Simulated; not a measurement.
# Zr2Br8O2, r2SCAN: a self-consistent calculation at fixed positions

Program: an electronic-structure code (development build), plane waves with its own PAW datasets. The cell is a known structure type with other elements put in, then strained and with its atoms displaced. It was generated, and needn't be a real material.

## Input

Lengths are in Å, energies in eV and positions fractional. Keys for the starting density, mixing and convergence are left out.

```yaml
crystal:
  lattice:
    - [6.532432, 0.054079, -0.040096]
    - [-0.042824, 7.37839, -0.047527]
    - [-2.357476, -1.979349, 7.083669]
  atoms:
    - { symbol: Zr, position: [0.076895, 0.266315, 0.202256] }
    - { symbol: Zr, position: [0.941758, 0.741833, 0.785746] }
    - { symbol: Br, position: [0.37111, 0.277354, 0.506426] }
    - { symbol: Br, position: [0.61939, 0.712216, 0.473872] }
    - { symbol: Br, position: [0.835664, 0.113819, 0.316897] }
    - { symbol: Br, position: [0.18349, 0.88542, 0.655714] }
    - { symbol: O, position: [0.006622, 0.517146, 0.298682] }
    - { symbol: O, position: [0.996809, 0.487853, 0.721659] }
    - { symbol: Br, position: [0.790952, 0.144536, 0.900926] }
    - { symbol: Br, position: [0.1769, 0.852357, 0.119622] }
    - { symbol: Br, position: [0.33243, 0.343163, 0.087323] }
    - { symbol: Br, position: [0.65473, 0.670253, 0.923074] }
kpoints:
  mp_grid: { grid: [3, 3, 3], shift: [0.5, 0.5, 0.0] }
magnetization:
  spin_polarized: false
scf:
  occupations: { method: fermi_dirac }
  lower_state_search: "off"
hamiltonian:
  pseudopotentials: { kind: paw }
  xc: r2scan
basis:
  ecutwfc: 500
```

## Result

- Free energy: -31875.0063 eV per cell, -2656.2505 eV per atom (its zero depends on the PAW datasets)
- Energy extrapolated to zero smearing: -31874.6833 eV per cell
- Valence electrons: 92
- k-points at the start of the run: 14
- Spin: not polarised

Electrons near each atom are the smooth valence density's integral over a sphere (radii in Å: Zr 1.40, Br 1.40, O 0.95). The spheres may overlap, only waves up to 11 Å⁻¹ are summed, and the values aren't ionic charges.

| Atom | Electrons |
|---|---|
| Zr 1 | 10.69 |
| Zr 2 | 10.44 |
| Br 3 | 6.01 |
| Br 4 | 5.97 |
| Br 5 | 6.05 |
| Br 6 | 6.04 |
| O 7 | 5.49 |
| O 8 | 5.53 |
| Br 9 | 6.15 |
| Br 10 | 6.14 |
| Br 11 | 6.24 |
| Br 12 | 6.00 |

Long-wave Fourier components of the smooth valence density, as its integral over the cell times exp(-iG·r), in electrons:

| h k l | d, Å | Re | Im |
|---|---|---|---|
| 0 1 0 | 7.098 | -5.49 | 0.47 |
| 0 0 1 | 7.056 | 4.41 | -1.78 |
| 1 0 0 | 6.181 | 24.2 | -1.58 |
| 0 1 -1 | 5.870 | 22.3 | -1.31 |
| 1 0 -1 | 5.641 | 14.3 | 1.61 |
| 1 -1 0 | 4.874 | 5.60 | 0.23 |
| 1 1 -1 | 4.752 | 12.9 | 0.92 |
| 1 1 0 | 4.474 | -10.3 | 1.07 |
| 0 1 1 | 4.435 | -17.5 | -0.91 |
| 1 -1 -1 | 4.143 | -15.0 | 3.69 |
| 1 0 1 | 4.046 | -4.16 | 0.79 |
| 1 -1 1 | 3.890 | 17.6 | -0.14 |
| 1 0 -2 | 3.607 | -6.70 | 1.70 |
| 0 2 -1 | 3.588 | -5.51 | -0.23 |

This state isn't known to be the ground state.
